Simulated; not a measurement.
# MoCl6K2, r2SCAN: a self-consistent calculation at fixed positions

Program: an electronic-structure code (development build), plane waves with its own PAW datasets. The cell matches entry 1535942 of the Crystallography Open Database, at 0.990 times its volume per atom.

## Input

Lengths are in Å, energies in eV and positions fractional. Keys for the starting density, mixing and convergence are left out.

```yaml
crystal:
  lattice:
    - [0.0, 4.909115, 4.909115]
    - [4.909115, 0.0, 4.909115]
    - [4.909115, 4.909115, 0.0]
  atoms:
    - { symbol: Mo, position: [0.0, 0.0, 0.0] }
    - { symbol: Cl, position: [0.765, 0.235, 0.235] }
    - { symbol: Cl, position: [0.235, 0.765, 0.235] }
    - { symbol: Cl, position: [0.235, 0.765, 0.765] }
    - { symbol: Cl, position: [0.765, 0.235, 0.765] }
    - { symbol: Cl, position: [0.235, 0.235, 0.765] }
    - { symbol: Cl, position: [0.765, 0.765, 0.235] }
    - { symbol: K, position: [0.25, 0.25, 0.25] }
    - { symbol: K, position: [0.75, 0.75, 0.75] }
kpoints:
  mp_grid: { grid: [3, 3, 3], shift: [0.0, 0.0, 0.0] }
magnetization:
  spin_polarized: false
scf:
  occupations: { method: fermi_dirac }
  lower_state_search: "off"
hamiltonian:
  pseudopotentials: { kind: paw }
  xc: r2scan
basis:
  ecutwfc: 500
```

## Result

- Free energy: -14567.9557 eV per cell, -1618.6617 eV per atom (its zero depends on the PAW datasets)
- Energy extrapolated to zero smearing: -14567.8131 eV per cell
- Valence electrons: 74
- k-points at the start of the run: 4
- Spin: not polarised

Electrons near each atom are the smooth valence density's integral over a sphere (radii in Å: Mo 1.40, Cl 1.28, K 1.40). The spheres may overlap, only waves up to 11 Å⁻¹ are summed, and the values aren't ionic charges.

| Atom | Electrons |
|---|---|
| Mo 1 | 12.89 |
| Cl 2 | 6.30 |
| Cl 3 | 6.30 |
| Cl 4 | 6.30 |
| Cl 5 | 6.30 |
| Cl 6 | 6.30 |
| Cl 7 | 6.30 |
| K 8 | 7.79 |
| K 9 | 7.79 |

Long-wave Fourier components of the smooth valence density, as its integral over the cell times exp(-iG·r), in electrons:

| h k l | d, Å | Re | Im |
|---|---|---|---|
| 0 0 1 | 5.669 | 14.7 | 0.00 |
| 0 1 0 | 5.669 | 14.7 | 0.00 |
| 1 0 0 | 5.669 | 14.7 | 0.00 |
| 1 1 1 | 5.669 | 14.7 | 0.00 |
| 0 1 1 | 4.909 | 8.14 | 0.00 |
| 1 0 1 | 4.909 | 8.14 | 0.00 |
| 1 1 0 | 4.909 | 8.14 | 0.00 |
| 0 1 -1 | 3.471 | 11.8 | 0.00 |
| 1 0 -1 | 3.471 | 11.8 | 0.00 |
| 1 1 2 | 3.471 | 11.8 | 0.00 |
| 1 2 1 | 3.471 | 11.8 | 0.00 |
| 1 -1 0 | 3.471 | 11.8 | 0.00 |
| 2 1 1 | 3.471 | 11.8 | 0.00 |
| 0 1 2 | 2.960 | 6.84 | 0.00 |

This state isn't known to be the ground state.
